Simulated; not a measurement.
# BaAs, PBE: a self-consistent calculation at fixed positions

Program: an electronic-structure code (development build), plane waves with its own PAW datasets. The cell is a known structure type with other elements put in, at an estimated volume. It was generated, and needn't be a real material.

## Input

Lengths are in Å, energies in eV and positions fractional. Keys for the starting density, mixing and convergence are left out.

```yaml
crystal:
  lattice:
    - [0.0, 3.444727, 3.444727]
    - [3.444727, 0.0, 3.444727]
    - [3.444727, 3.444727, 0.0]
  atoms:
    - { symbol: Ba, position: [0.0, 0.0, 0.0] }
    - { symbol: As, position: [0.25, 0.25, 0.25] }
kpoints:
  mp_grid: { grid: [5, 5, 5], shift: [0.0, 0.0, 0.0] }
magnetization:
  spin_polarized: false
scf:
  occupations: { method: methfessel_paxton, width: 0.0317 }
  lower_state_search: "off"
hamiltonian:
  pseudopotentials: { kind: paw }
  xc: pbe
basis:
  ecutwfc: 420
```

## Result

- Free energy: -10806.2605 eV per cell, -5403.1303 eV per atom (its zero depends on the PAW datasets)
- Energy extrapolated to zero smearing: -10806.2605 eV per cell
- Valence electrons: 25
- k-points at the start of the run: 10
- Spin: not polarised

Electrons near each atom are the smooth valence density's integral over a sphere (radii in Å: Ba 1.40, As 1.40). The spheres may overlap, only waves up to 11 Å⁻¹ are summed, and the values aren't ionic charges.

| Atom | Electrons |
|---|---|
| Ba 1 | 7.45 |
| As 2 | 14.04 |

Long-wave Fourier components of the smooth valence density, as its integral over the cell times exp(-iG·r), in electrons:

| h k l | d, Å | Re | Im |
|---|---|---|---|
| 0 1 0 | 3.978 | 5.15 | -11.9 |
| 1 0 0 | 3.978 | 5.15 | -11.9 |
| 0 0 1 | 3.978 | 5.15 | -11.9 |
| 1 1 1 | 3.978 | 5.15 | 11.9 |
| 1 1 0 | 3.445 | -6.63 | 0.00 |
| 0 1 1 | 3.445 | -6.63 | 0.00 |
| 1 0 1 | 3.445 | -6.63 | 0.00 |
| 1 -1 0 | 2.436 | 10.7 | 0.00 |
| 0 1 -1 | 2.436 | 10.7 | 0.00 |
| 1 0 -1 | 2.436 | 10.7 | 0.00 |
| 1 2 1 | 2.436 | 10.7 | 0.00 |
| 2 1 1 | 2.436 | 10.7 | 0.00 |
| 1 1 2 | 2.436 | 10.7 | 0.00 |
| 0 2 1 | 2.077 | 1.16 | 7.36 |

This state isn't known to be the ground state.
